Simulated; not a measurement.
# Ba2CaTeO6, a composed functional: a self-consistent calculation at fixed positions

Program: an electronic-structure code (development build), plane waves with its own PAW datasets. The cell is a known structure type with other elements put in, at an estimated volume, with no exact symmetry. It was generated, and needn't be a real material.

## Input

Lengths are in Å, energies in eV and positions fractional. Keys for the starting density, mixing and convergence are left out.

```yaml
crystal:
  lattice:
    - [0.06205307, 4.27600414, 4.22844571]
    - [4.28792557, 0.04679768, 4.2437011]
    - [4.31103092, 4.31436488, 0.02369233]
  atoms:
    - { symbol: Ba, position: [0.222472, 0.23831, 0.229224] }
    - { symbol: Ba, position: [0.791842, 0.766316, 0.704176] }
    - { symbol: Ca, position: [0.99342, 0.95936, 0.038759] }
    - { symbol: Te, position: [0.512454, 0.519996, 0.47195] }
    - { symbol: O, position: [0.675002, 0.280276, 0.297224] }
    - { symbol: O, position: [0.27672, 0.692597, 0.293622] }
    - { symbol: O, position: [0.284035, 0.742001, 0.736209] }
    - { symbol: O, position: [0.730476, 0.265301, 0.695515] }
    - { symbol: O, position: [0.248011, 0.228941, 0.739222] }
    - { symbol: O, position: [0.706107, 0.7364, 0.295599] }
kpoints:
  mp_grid: { grid: [4, 4, 4], shift: [0.0, 0.0, 0.0] }
magnetization:
  spin_polarized: false
scf:
  occupations: { method: fermi_dirac, width: 0.0117 }
  lower_state_search: "off"
hamiltonian:
  pseudopotentials: { kind: paw }
  xc:
    exchange: { pbe: { weight: 1.0, kappa: 0.691, mu: 0.1595 } }
    correlation: pbe
basis:
  ecutwfc: 420
```

## Result

- Free energy: -23878.9804 eV per cell, -2387.8980 eV per atom (its zero depends on the PAW datasets)
- Energy extrapolated to zero smearing: -23878.9804 eV per cell
- Valence electrons: 82
- k-points at the start of the run: 36
- Spin: not polarised

Electrons near each atom are the smooth valence density's integral over a sphere (radii in Å: Ba 1.40, Ca 1.40, Te 1.40, O 0.95). The spheres may overlap, only waves up to 11 Å⁻¹ are summed, and the values aren't ionic charges.

| Atom | Electrons |
|---|---|
| Ba 1 | 7.35 |
| Ba 2 | 7.36 |
| Ca 3 | 8.76 |
| Te 4 | 15.94 |
| O 5 | 5.79 |
| O 6 | 5.82 |
| O 7 | 5.62 |
| O 8 | 5.71 |
| O 9 | 5.56 |
| O 10 | 5.89 |

Long-wave Fourier components of the smooth valence density, as its integral over the cell times exp(-iG·r), in electrons:

| h k l | d, Å | Re | Im |
|---|---|---|---|
| 1 1 1 | 4.963 | -8.91 | -0.04 |
| 0 0 1 | 4.927 | -13.1 | -3.65 |
| 0 1 0 | 4.892 | -7.26 | 3.07 |
| 1 0 0 | 4.869 | -8.62 | 0.37 |
| 1 0 1 | 4.271 | 19.3 | -1.64 |
| 0 1 1 | 4.268 | 18.7 | 2.03 |
| 1 1 0 | 4.224 | 18.1 | -0.54 |
| 1 1 2 | 3.050 | 13.5 | 2.98 |
| 1 2 1 | 3.016 | 11.9 | 2.47 |
| 2 1 1 | 3.006 | 12.2 | -2.69 |
| 0 1 -1 | 3.001 | 12.7 | -3.89 |
| 1 -1 0 | 2.989 | 14.0 | -0.97 |
| 1 0 -1 | 2.989 | 13.5 | -6.87 |
| 1 2 2 | 2.592 | -0.01 | -0.35 |

This state isn't known to be the ground state.
